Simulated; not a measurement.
# Tl2Na2, PBE: a self-consistent calculation at fixed positions

Program: an electronic-structure code (development build), plane waves with its own PAW datasets. The cell is disordered. It was generated, and needn't be a real material.

## Input

Lengths are in Å, energies in eV and positions fractional. Keys for the starting density, mixing and convergence are left out.

```yaml
crystal:
  lattice:
    - [5.079403, -0.130867, -0.049492]
    - [0.101059, 4.503995, 0.634401]
    - [0.42616, -1.317063, 4.746827]
  atoms:
    - { symbol: Tl, position: [0.625761, 0.998047, 0.303123] }
    - { symbol: Tl, position: [0.077002, 0.519623, 0.242286] }
    - { symbol: Na, position: [0.711845, 0.551162, 0.777394] }
    - { symbol: Na, position: [0.21208, 0.989129, 0.796945] }
kpoints:
  mp_grid: { grid: [4, 4, 4], shift: [0.0, 0.5, 0.0] }
magnetization:
  spin_polarized: false
scf:
  occupations: { method: fermi_dirac }
  lower_state_search: "off"
hamiltonian:
  pseudopotentials: { kind: paw }
  xc: pbe
basis:
  ecutwfc: 420
```

## Result

- Free energy: -25861.1134 eV per cell, -6465.2784 eV per atom (its zero depends on the PAW datasets)
- Energy extrapolated to zero smearing: -25861.0764 eV per cell
- Valence electrons: 44
- k-points at the start of the run: 32
- Spin: not polarised

Electrons near each atom are the smooth valence density's integral over a sphere (radii in Å: Tl 1.40, Na 1.40). The spheres may overlap, only waves up to 11 Å⁻¹ are summed, and the values aren't ionic charges.

| Atom | Electrons |
|---|---|
| Tl 1 | 11.27 |
| Tl 2 | 11.27 |
| Na 3 | 8.32 |
| Na 4 | 8.30 |

Long-wave Fourier components of the smooth valence density, as its integral over the cell times exp(-iG·r), in electrons:

| h k l | d, Å | Re | Im |
|---|---|---|---|
| 1 0 0 | 5.063 | 1.82 | 2.48 |
| 0 0 1 | 4.887 | 0.78 | -4.42 |
| 0 1 0 | 4.512 | 0.44 | 4.20 |
| 1 0 1 | 3.673 | 4.01 | -4.83 |
| 0 1 -1 | 3.549 | -0.58 | 0.02 |
| 1 1 0 | 3.379 | -10.4 | -3.65 |
| 1 0 -1 | 3.378 | 0.93 | -1.05 |
| 1 -1 0 | 3.358 | -7.72 | -4.41 |
| 0 1 1 | 3.122 | -3.42 | 0.99 |
| 1 -1 1 | 2.986 | 21.0 | 11.1 |
| 1 1 -1 | 2.833 | -18.4 | -15.2 |
| 1 1 1 | 2.729 | 21.3 | 6.41 |
| 1 -1 -1 | 2.591 | -15.0 | -17.3 |
| 2 0 0 | 2.532 | -7.84 | -15.8 |

This state isn't known to be the ground state.
